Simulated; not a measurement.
# SrMoO3, r2SCAN with spin-orbit coupling: a self-consistent calculation at fixed positions

Program: an electronic-structure code (development build), plane waves with its own PAW datasets. The cell is a known structure type with other elements put in, then strained and with its atoms displaced. It was generated, and needn't be a real material.

## Input

Lengths are in Å, energies in eV and positions fractional. Keys for the starting density, mixing and convergence are left out.

```yaml
crystal:
  lattice:
    - [4.064374, 0.023678, -0.036096]
    - [0.023678, 4.087496, 0.02307]
    - [-0.036096, 0.02307, 4.097031]
  atoms:
    - { symbol: Sr, position: [0.985366, 0.019351, 0.012717] }
    - { symbol: Mo, position: [0.510567, 0.461718, 0.499966], spin: 2, spin_axis: [-0.00881, 0.00563, 0.99995] }
    - { symbol: O, position: [0.494917, 0.517648, 0.990578] }
    - { symbol: O, position: [0.036297, 0.474035, 0.503363] }
    - { symbol: O, position: [0.522654, 0.980825, 0.497183] }
kpoints:
  mp_grid: { grid: [5, 5, 5], shift: [0.5, 0.5, 0.0] }
magnetization:
  noncollinear: true
  spin_orbit: true
scf:
  occupations: { method: fermi_dirac, width: 0.0498 }
hamiltonian:
  pseudopotentials: { kind: paw_fr }
  xc: r2scan
basis:
  ecutwfc: 500
```

## Result

- Free energy: -10223.0230 eV per cell, -2044.6046 eV per atom (its zero depends on the PAW datasets)
- Energy extrapolated to zero smearing: -10223.0193 eV per cell
- Valence electrons: 42
- k-points at the start of the run: 125
- Spin: spinor wavefunctions
- Total spin moment of the cell: about (0.0, 0.0, 1.5) μB

Electrons near each atom are the smooth valence density's integral over a sphere (radii in Å: Sr 1.40, Mo 1.40, O 0.95). The spheres may overlap, only waves up to 11 Å⁻¹ are summed, and the values aren't ionic charges. The spin moments are the program's own, under a smooth weight round each atom that overlaps its neighbours', so an atom can show some of a neighbour's spin and they needn't add up to the total.

| Atom | Electrons | Spin moment (x, y, z), μB |
|---|---|---|
| Sr 1 | 7.97 | 0.00, 0.00, 0.01 |
| Mo 2 | 13.05 | -0.01, 0.01, 1.01 |
| O 3 | 5.73 | 0.00, 0.00, 0.22 |
| O 4 | 5.75 | 0.00, 0.00, 0.16 |
| O 5 | 5.74 | 0.00, 0.00, 0.17 |

Long-wave Fourier components of the smooth valence density, as the integral over the cell of the density times exp(-iG·r), in electrons:

| h k l | d, Å | Re | Im |
|---|---|---|---|
| 0 0 1 | 4.096 | -8.74 | -0.18 |
| 0 1 0 | 4.087 | -8.44 | -2.73 |
| 1 0 0 | 4.064 | -8.80 | 0.61 |
| 1 0 -1 | 2.911 | 7.30 | 0.61 |
| 0 1 1 | 2.910 | 7.03 | 1.12 |
| 1 1 0 | 2.899 | 7.20 | 1.19 |
| 0 1 -1 | 2.877 | 7.01 | 2.67 |
| 1 -1 0 | 2.865 | 7.18 | 2.20 |
| 1 0 1 | 2.860 | 7.26 | -0.28 |
| 1 1 -1 | 2.371 | 8.80 | -1.69 |
| 1 -1 -1 | 2.371 | 8.47 | 0.63 |
| 1 1 1 | 2.361 | 8.77 | -1.78 |
| 1 -1 1 | 2.325 | 8.32 | 0.50 |
| 0 0 2 | 2.048 | 16.3 | -0.03 |

This state isn't known to be the ground state.
